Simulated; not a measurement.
# Pb2Ag2Br2O2, a composed functional: a self-consistent calculation at fixed positions

Program: an electronic-structure code (development build), plane waves with its own PAW datasets. The cell is strained, with displaced atoms. It was generated, and needn't be a real material.

## Input

Lengths are in Å, energies in eV and positions fractional. Keys for the starting density, mixing and convergence are left out.

```yaml
crystal:
  lattice:
    - [4.034481, 0.019547, 0.03093]
    - [0.019547, 3.918863, -0.070814]
    - [0.086007, -0.196913, 11.146564]
  atoms:
    - { symbol: Pb, position: [0.216427, 0.274216, 0.897792] }
    - { symbol: Pb, position: [0.741643, 0.767819, 0.11344] }
    - { symbol: Ag, position: [0.276521, 0.231569, 0.346124] }
    - { symbol: Ag, position: [0.780488, 0.79144, 0.656687] }
    - { symbol: Br, position: [0.294342, 0.281162, 0.587221] }
    - { symbol: Br, position: [0.747129, 0.784367, 0.390724] }
    - { symbol: O, position: [0.740663, 0.213221, 0.992444] }
    - { symbol: O, position: [0.258767, 0.763837, 0.991847] }
kpoints:
  mp_grid: { grid: [3, 3, 1], shift: [0, 0, 0] }
magnetization:
  spin_polarized: false
scf:
  occupations: { method: fermi_dirac, width: 0.0736 }
hamiltonian:
  pseudopotentials: { kind: paw }
  xc:
    exchange: hjs_pbesol
    correlation: pbesol
    exx: { coeff: 0.342, omega: 0.184 }
basis:
  ecutwfc: 420
```

## Result

The hybrid ran on the mesh above. Its free energy and density were then corrected to a 5×5×2 mesh, by adding the change that a PBEsol run showed between the two meshes.

- Free energy: -45370.2602 eV per cell, -5671.2825 eV per atom (its zero depends on the PAW datasets)
- Valence electrons: 92
- k-points at the start of the run: 5
- Spin: not polarised

Electrons near each atom are the smooth valence density's integral over a sphere (radii in Å: Pb 1.40, Ag 1.40, Br 1.40, O 0.95). The spheres may overlap, only waves up to 11 Å⁻¹ are summed, and the values aren't ionic charges.

| Atom | Electrons |
|---|---|
| Pb 1 | 12.05 |
| Pb 2 | 11.91 |
| Ag 3 | 17.93 |
| Ag 4 | 17.81 |
| Br 5 | 6.12 |
| Br 6 | 6.14 |
| O 7 | 5.68 |
| O 8 | 5.68 |

Long-wave Fourier components of the smooth valence density, as its integral over the cell times exp(-iG·r), in electrons:

| h k l | d, Å | Re | Im |
|---|---|---|---|
| 0 0 1 | 11.140 | 1.13 | -0.66 |
| 0 0 2 | 5.570 | 7.27 | 1.55 |
| 1 0 0 | 4.034 | -0.02 | 0.28 |
| 0 1 0 | 3.917 | 6.86 | -0.26 |
| 1 0 1 | 3.812 | -6.10 | 5.40 |
| 1 0 -1 | 3.774 | 8.95 | -4.99 |
| 0 1 -1 | 3.737 | 5.79 | 1.13 |
| 0 0 3 | 3.713 | 32.2 | 2.09 |
| 0 1 1 | 3.654 | -9.25 | -0.08 |
| 1 0 2 | 3.292 | 33.5 | -3.97 |
| 0 1 -2 | 3.259 | -34.8 | 0.23 |
| 1 0 -2 | 3.243 | -34.8 | -0.54 |
| 0 1 2 | 3.151 | 32.6 | -4.34 |
| 1 1 0 | 2.825 | -33.3 | 8.18 |

This state isn't known to be the ground state.
